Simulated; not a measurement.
# ThSe, a composed functional: a self-consistent calculation at fixed positions

Program: an electronic-structure code (development build), plane waves with its own PAW datasets. The cell is a known structure type with other elements put in, at an estimated volume. It was generated, and needn't be a real material.

## Input

Lengths are in Å, energies in eV and positions fractional. Keys for the starting density, mixing and convergence are left out.

```yaml
crystal:
  lattice:
    - [0.0, 3.008307, 3.008307]
    - [3.008307, 0.0, 3.008307]
    - [3.008307, 3.008307, 0.0]
  atoms:
    - { symbol: Th, position: [0.0, 0.0, 0.0] }
    - { symbol: Se, position: [0.5, 0.5, 0.5] }
kpoints:
  mp_grid: { grid: [5, 5, 5], shift: [0.0, 0.0, 0.0] }
magnetization:
  spin_polarized: false
scf:
  occupations: { method: fermi_dirac }
  lower_state_search: "off"
hamiltonian:
  pseudopotentials: { kind: paw }
  xc:
    exchange: { pbe: { weight: 1.0, kappa: 0.929, mu: 0.1717 } }
    correlation: pbe
basis:
  ecutwfc: 420
```

## Result

- Free energy: -18589.2258 eV per cell, -9294.6129 eV per atom (its zero depends on the PAW datasets)
- Energy extrapolated to zero smearing: -18589.1900 eV per cell
- Valence electrons: 28
- k-points at the start of the run: 10
- Spin: not polarised

Electrons near each atom are the smooth valence density's integral over a sphere (radii in Å: Th 1.40, Se 1.40). The spheres may overlap, only waves up to 11 Å⁻¹ are summed, and the values aren't ionic charges.

| Atom | Electrons |
|---|---|
| Th 1 | 8.55 |
| Se 2 | 15.24 |

Long-wave Fourier components of the smooth valence density, as its integral over the cell times exp(-iG·r), in electrons:

| h k l | d, Å | Re | Im |
|---|---|---|---|
| 0 0 1 | 3.474 | -6.91 | 0.00 |
| 0 1 0 | 3.474 | -6.91 | 0.00 |
| 1 0 0 | 3.474 | -6.91 | 0.00 |
| 1 1 1 | 3.474 | -6.91 | 0.00 |
| 0 1 1 | 3.008 | 14.7 | 0.00 |
| 1 0 1 | 3.008 | 14.7 | 0.00 |
| 1 1 0 | 3.008 | 14.7 | 0.00 |
| 0 1 -1 | 2.127 | 9.69 | 0.00 |
| 1 0 -1 | 2.127 | 9.69 | 0.00 |
| 1 1 2 | 2.127 | 9.69 | 0.00 |
| 1 2 1 | 2.127 | 9.69 | 0.00 |
| 1 -1 0 | 2.127 | 9.69 | 0.00 |
| 2 1 1 | 2.127 | 9.69 | 0.00 |
| 0 1 2 | 1.814 | -6.41 | 0.00 |

This state isn't known to be the ground state.
